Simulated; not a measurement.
# LuN, r2SCAN: a self-consistent calculation at fixed positions

Program: an electronic-structure code (development build), plane waves with its own PAW datasets. The system is an isolated atom, molecule or cluster in a periodic box.

## Input

Lengths are in Å, energies in eV and positions fractional. Keys for the starting density, mixing and convergence are left out.

```yaml
crystal:
  lattice:
    - [9.671994, 0.0, 0.0]
    - [0.0, 9.284051, 0.0]
    - [0.0, 0.0, 11.74159]
  atoms:
    - { symbol: Lu, position: [0.542808012, 0.537051643, 0.393474006], spin: 1.0 }
    - { symbol: "N", position: [0.457191988, 0.462948357, 0.606525994] }
kpoints:
  mp_grid: { grid: [1, 1, 1], shift: [0.0, 0.0, 0.0] }
magnetization:
  spin_polarized: true
scf:
  occupations: { method: fermi_dirac, width: 0.0156 }
hamiltonian:
  pseudopotentials: { kind: paw }
  xc: r2scan
basis:
  ecutwfc: 500
total_charge: -1
```

## Result

- Free energy: -15123.0731 eV per cell, -7561.5365 eV per atom (its zero depends on the PAW datasets)
- Energy extrapolated to zero smearing: -15123.0731 eV per cell
- Valence electrons: 31
- k-points at the start of the run: 1
- Spin: collinear
- Total spin moment of the cell: about -1.0 μB

Electrons near each atom are the smooth valence density's integral over a sphere (radii in Å: Lu 1.40, N 1.02). The spheres may overlap, only waves up to 11 Å⁻¹ are summed, and the values aren't ionic charges. The spin moments are the program's own, from other spheres that don't overlap.

| Atom | Electrons | Spin moment, μB |
|---|---|---|
| Lu 1 | 22.66 | 0.27 |
| N 2 | 4.28 | -1.51 |

Long-wave Fourier components of the smooth valence density, as its integral over the cell times exp(-iG·r), in electrons:

| h k l | d, Å | Re | Im |
|---|---|---|---|
| 0 0 1 | 11.742 | -23.1 | -11.8 |
| 1 0 0 | 9.672 | -28.1 | 4.93 |
| 0 1 0 | 9.284 | -28.3 | 4.26 |
| 1 0 1 | 7.465 | 25.9 | 6.99 |
| 1 0 -1 | 7.465 | 16.4 | -14.4 |
| 0 1 1 | 7.283 | 25.4 | 7.53 |
| 0 1 -1 | 7.283 | 17.2 | -14.0 |
| 1 1 0 | 6.698 | 24.2 | -8.44 |
| 1 -1 0 | 6.698 | 27.7 | -0.63 |
| 0 0 2 | 5.871 | 5.91 | 16.6 |
| 1 1 1 | 5.818 | -26.4 | -2.84 |
| 1 1 -1 | 5.818 | -10.2 | 15.7 |
| 1 -1 1 | 5.818 | -21.6 | -10.1 |
| 1 -1 -1 | 5.818 | -20.3 | 11.0 |

This state isn't known to be the ground state.
